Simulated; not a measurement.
# Sc2Cu3Ga2, PBE: a self-consistent calculation at fixed positions

Program: an electronic-structure code (development build), plane waves with its own PAW datasets. The cell is a crystal's, with a point defect. It was generated, and needn't be a real material.

## Input

Lengths are in Å, energies in eV and positions fractional. Keys for the starting density, mixing and convergence are left out.

```yaml
crystal:
  lattice:
    - [-3.156055, 6.222276, 2.982996]
    - [3.133892, -0.060884, 3.082602]
    - [3.037433, 3.03404, 0.035575]
  atoms:
    - { symbol: Sc, position: [0.24804, 0.712274, 0.503552] }
    - { symbol: Sc, position: [0.746864, 0.25774, 0.510596] }
    - { symbol: Cu, position: [0.124606, 0.386126, 0.225513] }
    - { symbol: Cu, position: [0.383397, 0.17164, 0.732023] }
    - { symbol: Cu, position: [0.868965, 0.636784, 0.751648] }
    - { symbol: Ga, position: [0.001961, 0.950764, 0.028804] }
    - { symbol: Ga, position: [0.499789, 0.524441, 0.990288] }
kpoints:
  mp_grid: { grid: [3, 5, 5], shift: [0.0, 0.0, 0.0] }
magnetization:
  spin_polarized: false
scf:
  occupations: { method: fermi_dirac }
  lower_state_search: "off"
hamiltonian:
  pseudopotentials: { kind: paw }
  xc: pbe
basis:
  ecutwfc: 420
```

## Result

- Free energy: -31715.3837 eV per cell, -4530.7691 eV per atom (its zero depends on the PAW datasets)
- Energy extrapolated to zero smearing: -31715.3262 eV per cell
- Valence electrons: 105
- k-points at the start of the run: 38
- Spin: not polarised

Electrons near each atom are the smooth valence density's integral over a sphere (radii in Å: Sc 1.40, Cu 1.40, Ga 1.40). The spheres may overlap, only waves up to 11 Å⁻¹ are summed, and the values aren't ionic charges.

| Atom | Electrons |
|---|---|
| Sc 1 | 9.73 |
| Sc 2 | 9.58 |
| Cu 3 | 18.71 |
| Cu 4 | 18.73 |
| Cu 5 | 18.71 |
| Ga 6 | 12.21 |
| Ga 7 | 12.09 |

Long-wave Fourier components of the smooth valence density, as its integral over the cell times exp(-iG·r), in electrons:

| h k l | d, Å | Re | Im |
|---|---|---|---|
| 1 0 0 | 7.099 | 11.5 | -11.7 |
| 0 1 0 | 3.719 | -17.3 | -7.88 |
| 0 1 1 | 3.712 | -8.71 | 11.3 |
| 1 0 1 | 3.677 | -9.33 | -14.9 |
| 1 -1 0 | 3.627 | 9.37 | -15.7 |
| 2 0 0 | 3.549 | 5.99 | 14.8 |
| 1 1 1 | 3.534 | -0.11 | -15.9 |
| 0 0 1 | 3.479 | 6.09 | 15.0 |
| 1 -1 -1 | 3.089 | -12.9 | -3.34 |
| 2 0 1 | 3.086 | -12.9 | -4.87 |
| 1 1 0 | 3.039 | -12.7 | 9.21 |
| 2 -1 0 | 2.894 | 10.4 | 6.02 |
| 2 1 1 | 2.804 | 10.3 | 14.7 |
| 1 0 -1 | 2.763 | 13.7 | 12.3 |

This state isn't known to be the ground state.
